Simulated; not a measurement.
# Cl4Zr2Br, r2SCAN: a self-consistent calculation at fixed positions

Program: an electronic-structure code (development build), plane waves with its own PAW datasets. The cell is a crystal's, with a point defect. It was generated, and needn't be a real material.

## Input

Lengths are in Å, energies in eV and positions fractional. Keys for the starting density, mixing and convergence are left out.

```yaml
crystal:
  lattice:
    - [5.457198, 3.091227, -0.043283]
    - [-1.925142, 3.274956, 0.002796]
    - [-1.916112, 1.103033, 6.963878]
  atoms:
    - { symbol: Cl, position: [0.186051, 0.374598, 0.276047] }
    - { symbol: Cl, position: [0.70245, 0.846672, 0.286544] }
    - { symbol: Zr, position: [0.015202, 0.978631, 0.99873] }
    - { symbol: Zr, position: [0.493394, 0.560613, 0.978716] }
    - { symbol: Cl, position: [0.132242, 0.594797, 0.765475] }
    - { symbol: Cl, position: [0.641615, 0.135768, 0.717422] }
    - { symbol: Br, position: [0.474771, 0.791702, 0.500101] }
kpoints:
  mp_grid: { grid: [3, 5, 3], shift: [0.5, 0.5, 0.5] }
magnetization:
  spin_polarized: false
scf:
  occupations: { method: fermi_dirac, width: 0.0131 }
  lower_state_search: "off"
hamiltonian:
  pseudopotentials: { kind: paw }
  xc: r2scan
basis:
  ecutwfc: 500
```

## Result

- Free energy: -15521.5159 eV per cell, -2217.3594 eV per atom (its zero depends on the PAW datasets)
- Energy extrapolated to zero smearing: -15521.5141 eV per cell
- Valence electrons: 59
- k-points at the start of the run: 23
- Spin: not polarised

Electrons near each atom are the smooth valence density's integral over a sphere (radii in Å: Cl 1.28, Zr 1.40, Br 1.40). The spheres may overlap, only waves up to 11 Å⁻¹ are summed, and the values aren't ionic charges.

| Atom | Electrons |
|---|---|
| Cl 1 | 6.20 |
| Cl 2 | 6.27 |
| Zr 3 | 9.75 |
| Zr 4 | 9.72 |
| Cl 5 | 6.29 |
| Cl 6 | 6.28 |
| Br 7 | 6.36 |

Long-wave Fourier components of the smooth valence density, as its integral over the cell times exp(-iG·r), in electrons:

| h k l | d, Å | Re | Im |
|---|---|---|---|
| 0 0 1 | 6.955 | 11.2 | 1.49 |
| 1 0 0 | 6.189 | -4.79 | -1.81 |
| 1 0 -1 | 5.047 | 6.19 | -0.57 |
| 1 0 1 | 4.291 | 5.49 | -3.15 |
| 0 1 1 | 3.666 | -0.51 | -0.52 |
| 0 1 0 | 3.663 | 0.17 | 7.01 |
| 0 0 2 | 3.477 | 1.61 | 4.34 |
| 1 0 -2 | 3.266 | -5.23 | -1.27 |
| 1 -1 -1 | 3.237 | 7.63 | 7.23 |
| 1 1 0 | 3.191 | 4.66 | 4.91 |
| 1 -1 0 | 3.115 | 6.47 | 11.1 |
| 2 0 0 | 3.094 | 7.98 | -11.3 |
| 1 1 1 | 3.077 | 8.50 | 7.92 |
| 2 0 -1 | 3.014 | 7.37 | -5.29 |

This state isn't known to be the ground state.
